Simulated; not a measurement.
# Co2Cr4, r2SCAN: a self-consistent calculation at fixed positions

Program: an electronic-structure code (development build), plane waves with its own PAW datasets. The cell is strained, with displaced atoms. It was generated, and needn't be a real material.

## Input

Lengths are in Å, energies in eV and positions fractional. Keys for the starting density, mixing and convergence are left out.

```yaml
crystal:
  lattice:
    - [-0.019543, 4.398137, 4.226642]
    - [4.35542, 0.131301, 4.075798]
    - [4.347005, 4.238878, 0.139716]
  atoms:
    - { symbol: Co, position: [0.001304, 0.981957, 0.006096] }
    - { symbol: Co, position: [0.249012, 0.23123, 0.258184] }
    - { symbol: Cr, position: [0.651441, 0.638396, 0.623789] }
    - { symbol: Cr, position: [0.129573, 0.611963, 0.620233] }
    - { symbol: Cr, position: [0.641756, 0.635527, 0.116684] }
    - { symbol: Cr, position: [0.649271, 0.13362, 0.609133] }
kpoints:
  mp_grid: { grid: [4, 4, 4], shift: [0.0, 0.0, 0.0] }
magnetization:
  spin_polarized: false
scf:
  occupations: { method: tetrahedron }
  lower_state_search: "off"
hamiltonian:
  pseudopotentials: { kind: paw }
  xc: r2scan
basis:
  ecutwfc: 500
```

## Result

- Free energy: -23772.2505 eV per cell, -3962.0417 eV per atom (its zero depends on the PAW datasets)
- Valence electrons: 90
- k-points at the start of the run: 36
- Spin: not polarised

Electrons near each atom are the smooth valence density's integral over a sphere (radii in Å: Co 1.39, Cr 1.40). The spheres may overlap, only waves up to 11 Å⁻¹ are summed, and the values aren't ionic charges.

| Atom | Electrons |
|---|---|
| Co 1 | 15.75 |
| Co 2 | 15.75 |
| Cr 3 | 12.66 |
| Cr 4 | 12.63 |
| Cr 5 | 12.70 |
| Cr 6 | 12.69 |

Long-wave Fourier components of the smooth valence density, as its integral over the cell times exp(-iG·r), in electrons:

| h k l | d, Å | Re | Im |
|---|---|---|---|
| 1 0 0 | 5.011 | 1.98 | 4.65 |
| 1 1 1 | 4.981 | -2.10 | -1.68 |
| 0 1 0 | 4.768 | 0.25 | 3.46 |
| 0 0 1 | 4.756 | -3.05 | 0.31 |
| 0 1 1 | 4.361 | 0.02 | 0.22 |
| 1 0 1 | 4.245 | -1.81 | 0.13 |
| 1 1 0 | 4.074 | -2.94 | -0.01 |
| 1 -1 0 | 3.051 | 25.3 | -2.20 |
| 2 1 1 | 3.047 | 25.6 | 0.51 |
| 1 1 2 | 3.032 | 25.6 | 4.45 |
| 1 0 -1 | 2.980 | 24.8 | -0.84 |
| 1 2 1 | 2.974 | 25.0 | 8.92 |
| 0 1 -1 | 2.842 | 24.3 | 5.96 |
| 1 -1 -1 | 2.630 | 25.9 | 20.3 |

This state isn't known to be the ground state.
